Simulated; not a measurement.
# Mo2Ir6, PBE: a self-consistent calculation at fixed positions

Program: an electronic-structure code (development build), plane waves with its own PAW datasets. The cell is a known structure type with other elements put in, then strained and with its atoms displaced. It was generated, and needn't be a real material.

## Input

Lengths are in Å, energies in eV and positions fractional. Keys for the starting density, mixing and convergence are left out.

```yaml
crystal:
  lattice:
    - [2.822029, 4.95668, 0.029134]
    - [-2.695752, 4.883774, 0.027258]
    - [0.001496, 0.025958, 4.484512]
  atoms:
    - { symbol: Mo, position: [0.289382, 0.355973, 0.334042] }
    - { symbol: Mo, position: [0.67874, 0.60707, 0.730346] }
    - { symbol: Ir, position: [0.835343, 0.842356, 0.267008] }
    - { symbol: Ir, position: [0.131344, 0.674379, 0.771459] }
    - { symbol: Ir, position: [0.357099, 0.814149, 0.229399] }
    - { symbol: Ir, position: [0.184018, 0.060687, 0.720298] }
    - { symbol: Ir, position: [0.860193, 0.340828, 0.270463] }
    - { symbol: Ir, position: [0.693724, 0.150121, 0.778787] }
kpoints:
  mp_grid: { grid: [4, 4, 4], shift: [0.0, 0.0, 0.0] }
magnetization:
  spin_polarized: false
scf:
  occupations: { method: fermi_dirac }
  lower_state_search: "off"
hamiltonian:
  pseudopotentials: { kind: paw }
  xc: pbe
basis:
  ecutwfc: 420
```

## Result

- Free energy: -81522.7686 eV per cell, -10190.3461 eV per atom (its zero depends on the PAW datasets)
- Energy extrapolated to zero smearing: -81522.6648 eV per cell
- Valence electrons: 130
- k-points at the start of the run: 36
- Spin: not polarised

Electrons near each atom are the smooth valence density's integral over a sphere (radii in Å: Mo 1.40, Ir 1.40). The spheres may overlap, only waves up to 11 Å⁻¹ are summed, and the values aren't ionic charges.

| Atom | Electrons |
|---|---|
| Mo 1 | 12.79 |
| Mo 2 | 12.93 |
| Ir 3 | 16.14 |
| Ir 4 | 16.41 |
| Ir 5 | 16.21 |
| Ir 6 | 16.47 |
| Ir 7 | 16.28 |
| Ir 8 | 16.18 |

Long-wave Fourier components of the smooth valence density, as its integral over the cell times exp(-iG·r), in electrons:

| h k l | d, Å | Re | Im |
|---|---|---|---|
| 1 1 0 | 4.919 | 8.28 | -4.30 |
| 1 0 0 | 4.866 | 9.82 | 1.11 |
| 0 1 0 | 4.759 | 4.61 | 6.68 |
| 0 0 1 | 4.484 | -6.29 | 1.09 |
| 1 1 1 | 3.333 | 0.70 | 10.7 |
| 1 0 1 | 3.308 | 0.76 | 2.96 |
| 1 1 -1 | 3.295 | 9.47 | -7.22 |
| 1 0 -1 | 3.288 | -3.54 | 2.29 |
| 0 1 1 | 3.272 | 4.71 | 9.44 |
| 0 1 -1 | 3.255 | 0.69 | -0.22 |
| 2 1 0 | 2.852 | -5.15 | 5.24 |
| 1 2 0 | 2.787 | 0.67 | -0.68 |
| 1 -1 0 | 2.758 | -7.11 | -2.62 |
| 2 2 0 | 2.459 | -39.3 | -8.69 |

This state isn't known to be the ground state.
